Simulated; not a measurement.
# O4Cl2K2Bi2, r2SCAN: a self-consistent calculation at fixed positions

Program: an electronic-structure code (development build), plane waves with its own PAW datasets. The cell is a known structure type with other elements put in, at an estimated volume. It was generated, and needn't be a real material.

## Input

Lengths are in Å, energies in eV and positions fractional. Keys for the starting density, mixing and convergence are left out.

```yaml
crystal:
  lattice:
    - [7.900557, 0.0, 0.0]
    - [0.0, 4.310332, 0.0]
    - [-1.260978, 0.0, 6.181859]
  atoms:
    - { symbol: O, position: [0.864, 0.25, 0.513] }
    - { symbol: O, position: [0.136, 0.75, 0.487] }
    - { symbol: O, position: [0.4, 0.25, 0.555] }
    - { symbol: O, position: [0.6, 0.75, 0.445] }
    - { symbol: Cl, position: [0.8182, 0.75, 0.036] }
    - { symbol: Cl, position: [0.1818, 0.25, 0.964] }
    - { symbol: K, position: [0.9092, 0.75, 0.6637] }
    - { symbol: K, position: [0.0908, 0.25, 0.3363] }
    - { symbol: Bi, position: [0.5954, 0.25, 0.3101] }
    - { symbol: Bi, position: [0.4046, 0.75, 0.6899] }
kpoints:
  mp_grid: { grid: [3, 4, 3], shift: [0.5, 0.5, 0.5] }
magnetization:
  spin_polarized: false
scf:
  occupations: { method: gaussian, width: 0.0794 }
  lower_state_search: "off"
hamiltonian:
  pseudopotentials: { kind: paw }
  xc: r2scan
basis:
  ecutwfc: 500
```

## Result

- Free energy: -32346.9555 eV per cell, -3234.6955 eV per atom (its zero depends on the PAW datasets)
- Energy extrapolated to zero smearing: -32346.9225 eV per cell
- Valence electrons: 86
- k-points at the start of the run: 10
- Spin: not polarised

Electrons near each atom are the smooth valence density's integral over a sphere (radii in Å: O 0.95, Cl 1.28, K 1.40, Bi 1.40). The spheres may overlap, only waves up to 11 Å⁻¹ are summed, and the values aren't ionic charges.

| Atom | Electrons |
|---|---|
| O 1 | 5.50 |
| O 2 | 5.50 |
| O 3 | 5.59 |
| O 4 | 5.59 |
| Cl 5 | 6.16 |
| Cl 6 | 6.16 |
| K 7 | 8.10 |
| K 8 | 8.10 |
| Bi 9 | 12.55 |
| Bi 10 | 12.55 |

Long-wave Fourier components of the smooth valence density, as its integral over the cell times exp(-iG·r), in electrons:

| h k l | d, Å | Re | Im |
|---|---|---|---|
| 1 0 0 | 7.741 | -4.55 | 0.00 |
| 0 0 1 | 6.182 | -27.2 | 0.00 |
| 1 0 -1 | 5.384 | -2.72 | 0.00 |
| 1 0 1 | 4.419 | 14.4 | 0.00 |
| 2 0 0 | 3.871 | 7.74 | 0.00 |
| 1 1 0 | 3.766 | -2.58 | 0.00 |
| 1 -1 0 | 3.766 | 2.58 | 0.00 |
| 2 0 -1 | 3.622 | 15.5 | 0.00 |
| 0 1 1 | 3.536 | -20.7 | 0.00 |
| 0 1 -1 | 3.536 | 20.7 | 0.00 |
| 1 1 -1 | 3.365 | -13.5 | 0.00 |
| 1 -1 -1 | 3.365 | 13.5 | 0.00 |
| 1 0 -2 | 3.091 | 9.17 | 0.00 |
| 0 0 2 | 3.091 | 5.97 | 0.00 |

This state isn't known to be the ground state.
